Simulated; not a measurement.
# Cd2Au2S4Cs2, PBE: a self-consistent calculation at fixed positions

Program: an electronic-structure code (development build), plane waves with its own PAW datasets. The cell is strained, with displaced atoms. It was generated, and needn't be a real material.

## Input

Lengths are in Å, energies in eV and positions fractional. Keys for the starting density, mixing and convergence are left out.

```yaml
crystal:
  lattice:
    - [6.381727, 0.027061, -0.019937]
    - [3.161976, -7.048687, -0.121165]
    - [0.018282, -0.095522, -5.776892]
  atoms:
    - { symbol: Cd, position: [0.758035, 0.998416, 0.510035] }
    - { symbol: Cd, position: [0.237435, 0.991819, 0.497099] }
    - { symbol: Au, position: [0.498432, 0.006942, 0.999707] }
    - { symbol: Au, position: [0.994923, 0.998779, 0.001882] }
    - { symbol: S, position: [0.62053, 0.7776, 0.72926] }
    - { symbol: S, position: [0.880314, 0.230679, 0.718315] }
    - { symbol: S, position: [0.384848, 0.220731, 0.287471] }
    - { symbol: S, position: [0.098782, 0.789874, 0.279764] }
    - { symbol: Cs, position: [0.251029, 0.499813, 0.76268] }
    - { symbol: Cs, position: [0.739489, 0.493696, 0.239944] }
kpoints:
  mp_grid: { grid: [3, 3, 3], shift: [0.5, 0.0, 0.0] }
magnetization:
  spin_polarized: false
scf:
  occupations: { method: fermi_dirac }
  lower_state_search: "off"
hamiltonian:
  pseudopotentials: { kind: paw }
  xc: pbe
basis:
  ecutwfc: 420
```

## Result

- Free energy: -57763.9021 eV per cell, -5776.3902 eV per atom (its zero depends on the PAW datasets)
- Energy extrapolated to zero smearing: -57763.9021 eV per cell
- Valence electrons: 120
- k-points at the start of the run: 14
- Spin: not polarised

Electrons near each atom are the smooth valence density's integral over a sphere (radii in Å: Cd 1.40, Au 1.40, S 1.32, Cs 1.40). The spheres may overlap, only waves up to 11 Å⁻¹ are summed, and the values aren't ionic charges.

| Atom | Electrons |
|---|---|
| Cd 1 | 18.81 |
| Cd 2 | 18.77 |
| Au 3 | 18.01 |
| Au 4 | 18.15 |
| S 5 | 5.44 |
| S 6 | 5.45 |
| S 7 | 5.44 |
| S 8 | 5.64 |
| Cs 9 | 6.70 |
| Cs 10 | 6.70 |

Long-wave Fourier components of the smooth valence density, as its integral over the cell times exp(-iG·r), in electrons:

| h k l | d, Å | Re | Im |
|---|---|---|---|
| 0 1 0 | 7.059 | 60.8 | 0.07 |
| 1 0 0 | 5.834 | 2.11 | 1.02 |
| 1 1 0 | 5.797 | 3.40 | 1.47 |
| 0 0 1 | 5.775 | -4.96 | 0.72 |
| 0 1 1 | 4.542 | -4.04 | -1.03 |
| 0 1 -1 | 4.401 | -3.59 | -1.08 |
| 1 1 1 | 4.131 | -3.87 | 0.02 |
| 1 0 -1 | 4.119 | -0.35 | 0.56 |
| 1 0 1 | 4.089 | -4.07 | 0.21 |
| 1 1 -1 | 4.052 | -1.60 | 1.58 |
| 1 -1 0 | 3.803 | 1.93 | -0.97 |
| 1 2 0 | 3.772 | 2.36 | 2.12 |
| 0 2 0 | 3.530 | 51.2 | 1.93 |
| 1 -1 -1 | 3.209 | 16.5 | 0.74 |

This state isn't known to be the ground state.
